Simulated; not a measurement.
# Ti2Sc2O4, r2SCAN +U: a self-consistent calculation at fixed positions

Program: an electronic-structure code (development build), plane waves with its own PAW datasets. The cell is a known structure type with other elements put in, at an estimated volume. It was generated, and needn't be a real material.

## Input

Lengths are in Å, energies in eV and positions fractional. Keys for the starting density, mixing and convergence are left out.

```yaml
crystal:
  lattice:
    - [1.65215826, 2.86161878, 0.0]
    - [-1.65215826, 2.86161878, 0.0]
    - [0.0, 0.0, 11.7134657]
  atoms:
    - { symbol: Ti, position: [0.3333, 0.3334, 0.25], spin: 1.0 }
    - { symbol: Ti, position: [0.6666, 0.6667, 0.75], spin: 1.0 }
    - { symbol: Sc, position: [0.0, 0.0, 0.0] }
    - { symbol: Sc, position: [0.0, 0.0, 0.5] }
    - { symbol: O, position: [0.3333, 0.3334, 0.0895] }
    - { symbol: O, position: [0.6666, 0.6667, 0.5895] }
    - { symbol: O, position: [0.3333, 0.3334, 0.4105] }
    - { symbol: O, position: [0.6667, 0.6667, 0.9105] }
kpoints:
  mp_grid: { grid: [6, 6, 2], shift: [0.0, 0.0, 0.0] }
magnetization:
  spin_polarized: true
  magnetic_field: -21.51
scf:
  occupations: { method: fermi_dirac }
hamiltonian:
  pseudopotentials: { kind: paw }
  xc: r2scan
  hubbard:
    projectors: all-electron-ortho-atomic
    sites: [{ species: Ti, l: d, u_eff: 1.76 }]
basis:
  ecutwfc: 500
```

## Result

- Free energy: -11574.5376 eV per cell, -1446.8172 eV per atom (its zero depends on the PAW datasets)
- Energy extrapolated to zero smearing: -11574.5136 eV per cell
- Valence electrons: 70
- k-points at the start of the run: 40
- Spin: collinear
- Total spin moment of the cell: about -1.2 μB

Electrons near each atom are the smooth valence density's integral over a sphere (radii in Å: Ti 1.40, Sc 1.40, O 0.95). The spheres may overlap, only waves up to 11 Å⁻¹ are summed, and the values aren't ionic charges. The spin moments are the program's own, from other spheres that don't overlap.

| Atom | Electrons | Spin moment, μB |
|---|---|---|
| Ti 1 | 11.27 | -0.66 |
| Ti 2 | 11.30 | 0.01 |
| Sc 3 | 9.76 | 0.03 |
| Sc 4 | 9.76 | 0.03 |
| O 5 | 5.81 | 0.00 |
| O 6 | 5.82 | 0.00 |
| O 7 | 5.81 | 0.00 |
| O 8 | 5.81 | 0.00 |

Long-wave Fourier components of the smooth valence density, as its integral over the cell times exp(-iG·r), in electrons:

| h k l | d, Å | Re | Im |
|---|---|---|---|
| 0 0 2 | 5.857 | 7.30 | 0.00 |
| 0 0 3 | 3.905 | 0.00 | -0.02 |
| 0 0 4 | 2.928 | 15.7 | 0.00 |
| 0 1 0 | 2.862 | -3.64 | 0.03 |
| 1 0 0 | 2.862 | -3.63 | 0.00 |
| 1 1 0 | 2.862 | -3.62 | -0.01 |
| 0 1 1 | 2.780 | -19.7 | -0.04 |
| 0 1 -1 | 2.780 | 19.7 | 0.04 |
| 1 0 1 | 2.780 | -19.7 | -0.04 |
| 1 0 -1 | 2.780 | 19.7 | 0.04 |
| 1 1 1 | 2.780 | 19.7 | -0.03 |
| 1 1 -1 | 2.780 | -19.7 | 0.04 |
| 0 1 2 | 2.571 | 13.7 | -0.03 |
| 0 1 -2 | 2.571 | 13.7 | -0.03 |

A later search on this cell and these settings reached a state 2.4 meV per atom lower, so the state above isn't the ground state.
